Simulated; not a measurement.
# Gd2O6H6, PBE: a self-consistent calculation at fixed positions

Program: an electronic-structure code (development build), plane waves with its own PAW datasets. The cell is a slab in vacuum. It was generated, and needn't be a real material.

## Input

Lengths are in Å, energies in eV and positions fractional. Keys for the starting density, mixing and convergence are left out.

```yaml
crystal:
  lattice:
    - [6.476413, 0.0, 0.0]
    - [3.195201, -5.51528, 0.0]
    - [0.0, 0.0, 13.833609]
  atoms:
    - { symbol: Gd, position: [0.674216, 0.658958, 0.19844] }
    - { symbol: Gd, position: [0.34788, 0.313149, 0.065318] }
    - { symbol: O, position: [0.073054, 0.590601, 0.197056] }
    - { symbol: O, position: [0.703927, 0.891362, 0.06114] }
    - { symbol: O, position: [0.579132, 0.305815, 0.196753] }
    - { symbol: O, position: [0.910208, 0.391668, 0.060063] }
    - { symbol: O, position: [0.293812, 0.08586, 0.200954] }
    - { symbol: O, position: [0.38553, 0.695968, 0.063884] }
    - { symbol: H, position: [0.073197, 0.744381, 0.210541] }
    - { symbol: H, position: [0.818516, 0.927042, 0.062779] }
    - { symbol: H, position: [0.752743, 0.147909, 0.200191] }
    - { symbol: H, position: [0.911085, 0.257064, 0.067029] }
    - { symbol: H, position: [0.134537, 0.090177, 0.202564] }
    - { symbol: H, position: [0.23726, 0.856639, 0.066824] }
kpoints:
  mp_grid: { grid: [3, 3, 1], shift: [0.5, 0.5, 0.0] }
magnetization:
  spin_polarized: false
scf:
  occupations: { method: fermi_dirac }
  lower_state_search: "off"
hamiltonian:
  pseudopotentials: { kind: paw }
  xc: pbe
basis:
  ecutwfc: 420
```

## Result

- Free energy: -22154.2170 eV per cell, -1582.4441 eV per atom (its zero depends on the PAW datasets)
- Energy extrapolated to zero smearing: -22153.3947 eV per cell
- Valence electrons: 78
- k-points at the start of the run: 5
- Spin: not polarised

Electrons near each atom are the smooth valence density's integral over a sphere (radii in Å: Gd 1.40, O 0.95, H 0.66). The spheres may overlap, only waves up to 11 Å⁻¹ are summed, and the values aren't ionic charges.

| Atom | Electrons |
|---|---|
| Gd 1 | 15.62 |
| Gd 2 | 15.62 |
| O 3 | 5.74 |
| O 4 | 5.86 |
| O 5 | 5.67 |
| O 6 | 5.87 |
| O 7 | 5.70 |
| O 8 | 5.72 |
| H 9 | 0.99 |
| H 10 | 1.33 |
| H 11 | 0.84 |
| H 12 | 1.40 |
| H 13 | 0.95 |
| H 14 | 1.00 |

Long-wave Fourier components of the smooth valence density, as its integral over the cell times exp(-iG·r), in electrons:

| h k l | d, Å | Re | Im |
|---|---|---|---|
| 0 0 1 | 13.834 | 47.3 | -51.0 |
| 0 0 2 | 6.917 | -3.60 | -47.1 |
| 1 0 0 | 5.604 | -15.6 | 0.68 |
| 1 1 0 | 5.566 | -17.6 | -0.52 |
| 0 1 0 | 5.515 | -15.3 | -1.05 |
| 1 0 1 | 5.194 | -6.06 | 6.63 |
| 1 0 -1 | 5.194 | -13.7 | -13.3 |
| 1 1 1 | 5.164 | -14.4 | 15.5 |
| 1 1 -1 | 5.164 | -6.43 | -7.92 |
| 0 1 1 | 5.123 | -5.77 | 5.91 |
| 0 1 -1 | 5.123 | -11.7 | -15.3 |
| 0 0 3 | 4.611 | -14.7 | -11.7 |
| 1 0 2 | 4.354 | -0.59 | 1.06 |
| 1 0 -2 | 4.354 | 0.34 | -18.6 |

This state isn't known to be the ground state.
